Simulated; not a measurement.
# S8PbCr6, PBE: a self-consistent calculation at fixed positions

Program: an electronic-structure code (development build), plane waves with its own PAW datasets. The cell is a known structure type with other elements put in, at an estimated volume. It was generated, and needn't be a real material.

## Input

Lengths are in Å, energies in eV and positions fractional. Keys for the starting density, mixing and convergence are left out.

```yaml
crystal:
  lattice:
    - [4.458872, 2.574327, 3.69779]
    - [-4.458872, 2.574327, 3.69779]
    - [0.0, -5.148664, 3.69779]
  atoms:
    - { symbol: S, position: [0.243, 0.243, 0.243] }
    - { symbol: S, position: [0.757, 0.757, 0.757] }
    - { symbol: S, position: [0.3827, 0.1233, 0.7435] }
    - { symbol: S, position: [0.7435, 0.3827, 0.1233] }
    - { symbol: S, position: [0.1233, 0.7435, 0.3827] }
    - { symbol: S, position: [0.6173, 0.8767, 0.2565] }
    - { symbol: S, position: [0.2565, 0.6173, 0.8767] }
    - { symbol: S, position: [0.8767, 0.2565, 0.6173] }
    - { symbol: Pb, position: [0.0, 0.0, 0.0] }
    - { symbol: Cr, position: [0.228, 0.4144, 0.5627] }
    - { symbol: Cr, position: [0.5627, 0.228, 0.4144] }
    - { symbol: Cr, position: [0.4144, 0.5627, 0.228] }
    - { symbol: Cr, position: [0.772, 0.5856, 0.4373] }
    - { symbol: Cr, position: [0.4373, 0.772, 0.5856] }
    - { symbol: Cr, position: [0.5856, 0.4373, 0.772] }
kpoints:
  mp_grid: { grid: [3, 3, 3], shift: [0.0, 0.0, 0.0] }
magnetization:
  spin_polarized: false
scf:
  occupations: { method: gaussian, width: 0.0207 }
  lower_state_search: "off"
hamiltonian:
  pseudopotentials: { kind: paw }
  xc: pbe
basis:
  ecutwfc: 420
```

## Result

- Free energy: -39397.9061 eV per cell, -2626.5271 eV per atom (its zero depends on the PAW datasets)
- Energy extrapolated to zero smearing: -39397.9038 eV per cell
- Valence electrons: 146
- k-points at the start of the run: 6
- Spin: not polarised

Electrons near each atom are the smooth valence density's integral over a sphere (radii in Å: S 1.32, Pb 1.40, Cr 1.40). The spheres may overlap, only waves up to 11 Å⁻¹ are summed, and the values aren't ionic charges.

| Atom | Electrons |
|---|---|
| S 1 | 5.50 |
| S 2 | 5.50 |
| S 3 | 5.42 |
| S 4 | 5.42 |
| S 5 | 5.42 |
| S 6 | 5.42 |
| S 7 | 5.42 |
| S 8 | 5.42 |
| Pb 9 | 11.90 |
| Cr 10 | 13.73 |
| Cr 11 | 13.73 |
| Cr 12 | 13.73 |
| Cr 13 | 13.73 |
| Cr 14 | 13.73 |
| Cr 15 | 13.73 |

Long-wave Fourier components of the smooth valence density, as its integral over the cell times exp(-iG·r), in electrons:

| h k l | d, Å | Re | Im |
|---|---|---|---|
| 0 0 1 | 6.338 | -29.9 | 0.00 |
| 0 1 0 | 6.338 | -29.9 | 0.00 |
| 1 0 0 | 6.338 | -29.9 | 0.00 |
| 0 1 1 | 4.505 | 19.1 | 0.00 |
| 1 0 1 | 4.505 | 19.1 | 0.00 |
| 1 1 0 | 4.505 | 19.1 | 0.00 |
| 1 -1 0 | 4.459 | 17.6 | 0.00 |
| 0 1 -1 | 4.459 | 17.6 | 0.00 |
| 1 0 -1 | 4.459 | 17.6 | 0.00 |
| 1 1 1 | 3.698 | 25.5 | 0.00 |
| 1 -1 1 | 3.647 | 12.8 | 0.00 |
| 1 -1 -1 | 3.647 | 12.8 | 0.00 |
| 1 1 -1 | 3.647 | 12.8 | 0.00 |
| 0 0 2 | 3.169 | 1.39 | 0.00 |

This state isn't known to be the ground state.
